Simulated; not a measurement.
# Tm2Co4, PBEsol: a self-consistent calculation at fixed positions

Program: an electronic-structure code (development build), plane waves with its own PAW datasets. The cell matches entry 1524487 of the Crystallography Open Database, at 1.046 times its volume per atom.

## Input

Lengths are in Å, energies in eV and positions fractional. Keys for the starting density, mixing and convergence are left out.

```yaml
crystal:
  lattice:
    - [0.0, 3.621535, 3.621535]
    - [3.621535, 0.0, 3.621535]
    - [3.621535, 3.621535, 0.0]
  atoms:
    - { symbol: Tm, position: [0.0, 0.0, 0.0] }
    - { symbol: Tm, position: [0.25, 0.25, 0.25] }
    - { symbol: Co, position: [0.625, 0.625, 0.625] }
    - { symbol: Co, position: [0.125, 0.625, 0.625] }
    - { symbol: Co, position: [0.625, 0.625, 0.125] }
    - { symbol: Co, position: [0.625, 0.125, 0.625] }
kpoints:
  mp_grid: { grid: [4, 4, 4], shift: [0.0, 0.0, 0.0] }
magnetization:
  spin_polarized: false
scf:
  occupations: { method: fermi_dirac }
  lower_state_search: "off"
hamiltonian:
  pseudopotentials: { kind: paw }
  xc: pbesol
basis:
  ecutwfc: 420
```

## Result

- Free energy: -45962.8309 eV per cell, -7660.4718 eV per atom (its zero depends on the PAW datasets)
- Energy extrapolated to zero smearing: -45962.2883 eV per cell
- Valence electrons: 114
- k-points at the start of the run: 8
- Spin: not polarised

Electrons near each atom are the smooth valence density's integral over a sphere (radii in Å: Tm 1.40, Co 1.39). The spheres may overlap, only waves up to 11 Å⁻¹ are summed, and the values aren't ionic charges.

| Atom | Electrons |
|---|---|
| Tm 1 | 21.09 |
| Tm 2 | 21.09 |
| Co 3 | 16.73 |
| Co 4 | 16.73 |
| Co 5 | 16.73 |
| Co 6 | 16.73 |

Long-wave Fourier components of the smooth valence density, as its integral over the cell times exp(-iG·r), in electrons:

| h k l | d, Å | Re | Im |
|---|---|---|---|
| 0 1 0 | 4.182 | -1.95 | 1.95 |
| 1 0 0 | 4.182 | -1.95 | 1.95 |
| 0 0 1 | 4.182 | -1.95 | 1.95 |
| 1 1 1 | 4.182 | -1.95 | -1.95 |
| 1 2 1 | 2.561 | 28.4 | 0.00 |
| 1 -1 0 | 2.561 | 28.4 | 0.00 |
| 2 1 1 | 2.561 | 28.4 | 0.00 |
| 0 1 -1 | 2.561 | 28.4 | 0.00 |
| 1 0 -1 | 2.561 | 28.4 | 0.00 |
| 1 1 2 | 2.561 | 28.4 | 0.00 |
| 0 2 1 | 2.184 | 27.1 | 27.1 |
| 1 2 0 | 2.184 | 27.1 | 27.1 |
| 1 -1 1 | 2.184 | 27.1 | -27.1 |
| 1 -1 -1 | 2.184 | 27.1 | 27.1 |

This state isn't known to be the ground state.
